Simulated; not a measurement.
# AlH3, PBE: a self-consistent calculation at fixed positions

Program: an electronic-structure code (development build), plane waves with its own PAW datasets. The system is an isolated atom, molecule or cluster in a periodic box.

## Input

Lengths are in Å, energies in eV and positions fractional. Keys for the starting density, mixing and convergence are left out.

```yaml
crystal:
  lattice:
    - [11.593398, 0.0, 0.0]
    - [0.0, 11.582185, 0.0]
    - [0.0, 0.0, 9.893935]
  atoms:
    - { symbol: Al, position: [0.482397883, 0.516040014, 0.499388539] }
    - { symbol: H, position: [0.391515478, 0.608105513, 0.4778615] }
    - { symbol: H, position: [0.608484522, 0.54013764, 0.458765355] }
    - { symbol: H, position: [0.452143462, 0.391894487, 0.541234645] }
kpoints:
  mp_grid: { grid: [1, 1, 1], shift: [0.0, 0.0, 0.0] }
magnetization:
  spin_polarized: false
scf:
  occupations: { method: methfessel_paxton, width: 0.0772 }
  lower_state_search: "off"
hamiltonian:
  pseudopotentials: { kind: paw }
  xc: pbe
basis:
  ecutwfc: 420
```

## Result

- Free energy: -583.5811 eV per cell, -145.8953 eV per atom (its zero depends on the PAW datasets)
- Energy extrapolated to zero smearing: -583.5811 eV per cell
- Valence electrons: 6
- k-points at the start of the run: 1
- Spin: not polarised

Electrons near each atom are the smooth valence density's integral over a sphere (radii in Å: Al 1.40, H 0.66). The spheres may overlap, only waves up to 11 Å⁻¹ are summed, and the values aren't ionic charges.

| Atom | Electrons |
|---|---|
| Al 1 | 2.45 |
| H 2 | 0.71 |
| H 3 | 0.70 |
| H 4 | 0.71 |

Long-wave Fourier components of the smooth valence density, as its integral over the cell times exp(-iG·r), in electrons:

| h k l | d, Å | Re | Im |
|---|---|---|---|
| 1 0 0 | 11.593 | -5.04 | -0.58 |
| 0 1 0 | 11.582 | -5.07 | 0.50 |
| 0 0 1 | 9.894 | -5.50 | -0.18 |
| 1 1 0 | 8.194 | 4.34 | 0.05 |
| 1 -1 0 | 8.194 | 4.17 | 0.61 |
| 1 0 1 | 7.526 | 4.81 | 0.64 |
| 1 0 -1 | 7.526 | 4.43 | 0.45 |
| 0 1 1 | 7.523 | 5.03 | -0.28 |
| 0 1 -1 | 7.523 | 4.25 | -0.66 |
| 1 1 1 | 6.311 | -4.50 | -0.23 |
| 1 1 -1 | 6.311 | -3.47 | 0.13 |
| 1 -1 1 | 6.311 | -3.66 | -0.62 |
| 1 -1 -1 | 6.311 | -3.97 | -0.54 |
| 2 0 0 | 5.797 | 2.79 | 0.93 |

This state isn't known to be the ground state.
